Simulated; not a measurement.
# Sn6As10, r2SCAN: a self-consistent calculation at fixed positions

Program: an electronic-structure code (development build), plane waves with its own PAW datasets. The cell is a known structure type with other elements put in, at an estimated volume. It was generated, and needn't be a real material.

## Input

Lengths are in Å, energies in eV and positions fractional. Keys for the starting density, mixing and convergence are left out.

```yaml
crystal:
  lattice:
    - [8.70142, 0.0, 0.0]
    - [-4.35071, 7.535652, 0.0]
    - [0.0, 0.0, 5.89608]
  atoms:
    - { symbol: Sn, position: [0.6, 0.0, 0.25] }
    - { symbol: Sn, position: [0.6, 0.6, 0.75] }
    - { symbol: Sn, position: [0.0, 0.6, 0.25] }
    - { symbol: Sn, position: [0.4, 0.0, 0.75] }
    - { symbol: Sn, position: [0.4, 0.4, 0.25] }
    - { symbol: Sn, position: [0.0, 0.4, 0.75] }
    - { symbol: As, position: [0.3333, 0.6667, 0.0] }
    - { symbol: As, position: [0.6666, 0.3333, 0.5] }
    - { symbol: As, position: [0.6667, 0.3333, 0.0] }
    - { symbol: As, position: [0.3334, 0.6667, 0.5] }
    - { symbol: As, position: [0.23, 0.0, 0.25] }
    - { symbol: As, position: [0.23, 0.23, 0.75] }
    - { symbol: As, position: [0.0, 0.23, 0.25] }
    - { symbol: As, position: [0.77, 0.0, 0.75] }
    - { symbol: As, position: [0.77, 0.77, 0.25] }
    - { symbol: As, position: [0.0, 0.77, 0.75] }
kpoints:
  mp_grid: { grid: [3, 3, 3], shift: [0.0, 0.0, 0.5] }
magnetization:
  spin_polarized: false
scf:
  occupations: { method: fermi_dirac }
  lower_state_search: "off"
hamiltonian:
  pseudopotentials: { kind: paw }
  xc: r2scan
basis:
  ecutwfc: 500
```

## Result

- Free energy: -84868.7160 eV per cell, -5304.2948 eV per atom (its zero depends on the PAW datasets)
- Energy extrapolated to zero smearing: -84868.4809 eV per cell
- Valence electrons: 234
- k-points at the start of the run: 10
- Spin: not polarised

Electrons near each atom are the smooth valence density's integral over a sphere (radii in Å: Sn 1.40, As 1.40). The spheres may overlap, only waves up to 11 Å⁻¹ are summed, and the values aren't ionic charges.

| Atom | Electrons |
|---|---|
| Sn 1 | 12.07 |
| Sn 2 | 12.06 |
| Sn 3 | 12.06 |
| Sn 4 | 12.07 |
| Sn 5 | 12.06 |
| Sn 6 | 12.06 |
| As 7 | 13.85 |
| As 8 | 13.85 |
| As 9 | 13.85 |
| As 10 | 13.85 |
| As 11 | 13.66 |
| As 12 | 13.66 |
| As 13 | 13.66 |
| As 14 | 13.66 |
| As 15 | 13.66 |
| As 16 | 13.66 |

Long-wave Fourier components of the smooth valence density, as its integral over the cell times exp(-iG·r), in electrons:

| h k l | d, Å | Re | Im |
|---|---|---|---|
| 0 1 0 | 7.536 | -8.53 | 0.00 |
| 1 0 0 | 7.536 | -8.55 | 0.00 |
| 1 -1 0 | 7.536 | -8.55 | 0.00 |
| 1 1 0 | 4.351 | 3.89 | 0.00 |
| 1 -2 0 | 4.351 | 3.89 | 0.00 |
| 2 -1 0 | 4.351 | 3.89 | 0.00 |
| 0 2 0 | 3.768 | -13.1 | 0.00 |
| 2 0 0 | 3.768 | -13.1 | 0.00 |
| 2 -2 0 | 3.768 | -13.1 | 0.00 |
| 1 1 1 | 3.501 | 0.77 | 0.00 |
| 1 1 -1 | 3.501 | -0.77 | 0.00 |
| 1 -2 1 | 3.501 | 0.77 | 0.00 |
| 1 -2 -1 | 3.501 | -0.77 | 0.00 |
| 2 -1 1 | 3.501 | -0.77 | 0.00 |

This state isn't known to be the ground state.
